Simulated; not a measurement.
# Tl2Cd2I2Se4, a composed functional: a self-consistent calculation at fixed positions

Program: an electronic-structure code (development build), plane waves with its own PAW datasets. The cell is a slab in vacuum. It was generated, and needn't be a real material.

## Input

Lengths are in Å, energies in eV and positions fractional. Keys for the starting density, mixing and convergence are left out.

```yaml
crystal:
  lattice:
    - [10.191714, 0.0, 0.0]
    - [0.099515, -7.201191, 0.0]
    - [0.0, 0.0, 19.91806736]
  atoms:
    - { symbol: Tl, position: [0.309544, 0.443865, 0.5620402] }
    - { symbol: Tl, position: [0.684823, 0.397525, 0.43911532] }
    - { symbol: Cd, position: [0.511598, 0.902768, 0.50275426] }
    - { symbol: Cd, position: [0.991494, 0.90553, 0.49871583] }
    - { symbol: I, position: [0.920486, 0.581745, 0.56952713] }
    - { symbol: I, position: [0.082913, 0.248332, 0.42674823] }
    - { symbol: Se, position: [0.242898, 0.767012, 0.48371372] }
    - { symbol: Se, position: [0.733031, 0.047264, 0.5168558] }
    - { symbol: Se, position: [0.552185, 0.570467, 0.57325177] }
    - { symbol: Se, position: [0.444946, 0.257956, 0.43054112] }
kpoints:
  mp_grid: { grid: [2, 3, 1], shift: [0.0, 0.0, 0.0] }
magnetization:
  spin_polarized: false
scf:
  occupations: { method: fermi_dirac }
  lower_state_search: "off"
hamiltonian:
  pseudopotentials: { kind: paw }
  xc:
    exchange: { pbe: { weight: 1.0, kappa: 1.191, mu: 0.1135 } }
    correlation: { pbe: { weight: 1.0, beta: 0.0582 } }
efield:
  axis: 3
  dipole_correction: true
basis:
  ecutwfc: 420
```

## Result

- Free energy: -75380.9128 eV per cell, -7538.0913 eV per atom (its zero depends on the PAW datasets)
- Energy extrapolated to zero smearing: -75380.6706 eV per cell
- Valence electrons: 164
- k-points at the start of the run: 4
- Spin: not polarised

Electrons near each atom are the smooth valence density's integral over a sphere (radii in Å: Tl 1.40, Cd 1.40, I 1.40, Se 1.40). The spheres may overlap, only waves up to 11 Å⁻¹ are summed, and the values aren't ionic charges.

| Atom | Electrons |
|---|---|
| Tl 1 | 11.17 |
| Tl 2 | 11.17 |
| Cd 3 | 18.60 |
| Cd 4 | 18.56 |
| I 5 | 15.01 |
| I 6 | 14.98 |
| Se 7 | 14.78 |
| Se 8 | 14.87 |
| Se 9 | 14.78 |
| Se 10 | 14.74 |

Long-wave Fourier components of the smooth valence density, as its integral over the cell times exp(-iG·r), in electrons:

| h k l | d, Å | Re | Im |
|---|---|---|---|
| 0 0 1 | 19.918 | -153 | 0.30 |
| 1 0 0 | 10.191 | -11.1 | 1.62 |
| 0 0 2 | 9.959 | 125 | -0.57 |
| 1 0 1 | 9.072 | 4.02 | -2.91 |
| 1 0 -1 | 9.072 | 16.4 | -0.53 |
| 0 1 0 | 7.201 | -1.03 | 4.23 |
| 1 0 2 | 7.123 | 3.22 | 3.93 |
| 1 0 -2 | 7.123 | -18.9 | 0.02 |
| 0 1 1 | 6.772 | -21.3 | -17.0 |
| 0 1 -1 | 6.772 | 15.0 | 3.89 |
| 0 0 3 | 6.639 | -86.3 | 0.75 |
| 1 1 0 | 5.920 | 9.83 | 11.4 |
| 1 -1 0 | 5.843 | 5.55 | -0.64 |
| 0 1 2 | 5.835 | 45.5 | 30.7 |

This state isn't known to be the ground state.
